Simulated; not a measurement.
# Se8Sc4Mn2, r2SCAN: a self-consistent calculation at fixed positions

Program: an electronic-structure code (development build), plane waves with its own PAW datasets. The cell is a known structure type with other elements put in, at an estimated volume. It was generated, and needn't be a real material.

## Input

Lengths are in Å, energies in eV and positions fractional. Keys for the starting density, mixing and convergence are left out.

```yaml
crystal:
  lattice:
    - [0.0, 5.530671, 5.530671]
    - [5.530671, 0.0, 5.530671]
    - [5.530671, 5.530671, 0.0]
  atoms:
    - { symbol: Se, position: [0.25737, 0.25737, 0.25737] }
    - { symbol: Se, position: [0.27211, 0.74263, 0.74263] }
    - { symbol: Se, position: [0.25737, 0.25737, 0.72789] }
    - { symbol: Se, position: [0.74263, 0.27211, 0.74263] }
    - { symbol: Se, position: [0.72789, 0.25737, 0.25737] }
    - { symbol: Se, position: [0.74263, 0.74263, 0.74263] }
    - { symbol: Se, position: [0.25737, 0.72789, 0.25737] }
    - { symbol: Se, position: [0.74263, 0.74263, 0.27211] }
    - { symbol: Sc, position: [0.5, 0.5, 0.5] }
    - { symbol: Sc, position: [0.0, 0.5, 0.5] }
    - { symbol: Sc, position: [0.5, 0.5, 0.0] }
    - { symbol: Sc, position: [0.5, 0.0, 0.5] }
    - { symbol: Mn, position: [0.125, 0.125, 0.125] }
    - { symbol: Mn, position: [0.875, 0.875, 0.875] }
kpoints:
  mp_grid: { grid: [3, 3, 3], shift: [0.0, 0.0, 0.0] }
magnetization:
  spin_polarized: false
scf:
  occupations: { method: fermi_dirac, width: 0.013 }
  lower_state_search: "off"
hamiltonian:
  pseudopotentials: { kind: paw }
  xc: r2scan
basis:
  ecutwfc: 500
```

## Result

- Free energy: -60210.7030 eV per cell, -4300.7645 eV per atom (its zero depends on the PAW datasets)
- Energy extrapolated to zero smearing: -60210.6972 eV per cell
- Valence electrons: 202
- k-points at the start of the run: 4
- Spin: not polarised

Electrons near each atom are the smooth valence density's integral over a sphere (radii in Å: Se 1.40, Sc 1.40, Mn 1.40). The spheres may overlap, only waves up to 11 Å⁻¹ are summed, and the values aren't ionic charges.

| Atom | Electrons |
|---|---|
| Se 1 | 15.18 |
| Se 2 | 15.18 |
| Se 3 | 15.18 |
| Se 4 | 15.18 |
| Se 5 | 15.18 |
| Se 6 | 15.18 |
| Se 7 | 15.18 |
| Se 8 | 15.18 |
| Sc 9 | 9.51 |
| Sc 10 | 9.51 |
| Sc 11 | 9.51 |
| Sc 12 | 9.51 |
| Mn 13 | 14.10 |
| Mn 14 | 14.10 |

Long-wave Fourier components of the smooth valence density, as its integral over the cell times exp(-iG·r), in electrons:

| h k l | d, Å | Re | Im |
|---|---|---|---|
| 0 0 1 | 6.386 | -7.58 | 0.00 |
| 0 1 0 | 6.386 | -7.58 | 0.00 |
| 1 0 0 | 6.386 | -7.58 | 0.00 |
| 1 1 1 | 6.386 | 7.58 | 0.00 |
| 0 1 -1 | 3.911 | 24.3 | 0.00 |
| 1 0 -1 | 3.911 | 24.3 | 0.00 |
| 1 1 2 | 3.911 | -24.3 | 0.00 |
| 1 2 1 | 3.911 | -24.3 | 0.00 |
| 1 -1 0 | 3.911 | 24.3 | 0.00 |
| 2 1 1 | 3.911 | -24.3 | 0.00 |
| 0 1 2 | 3.335 | -26.9 | 0.00 |
| 0 2 1 | 3.335 | -26.9 | 0.00 |
| 1 0 2 | 3.335 | -26.9 | 0.00 |
| 1 2 2 | 3.335 | -26.9 | 0.00 |

This state isn't known to be the ground state.
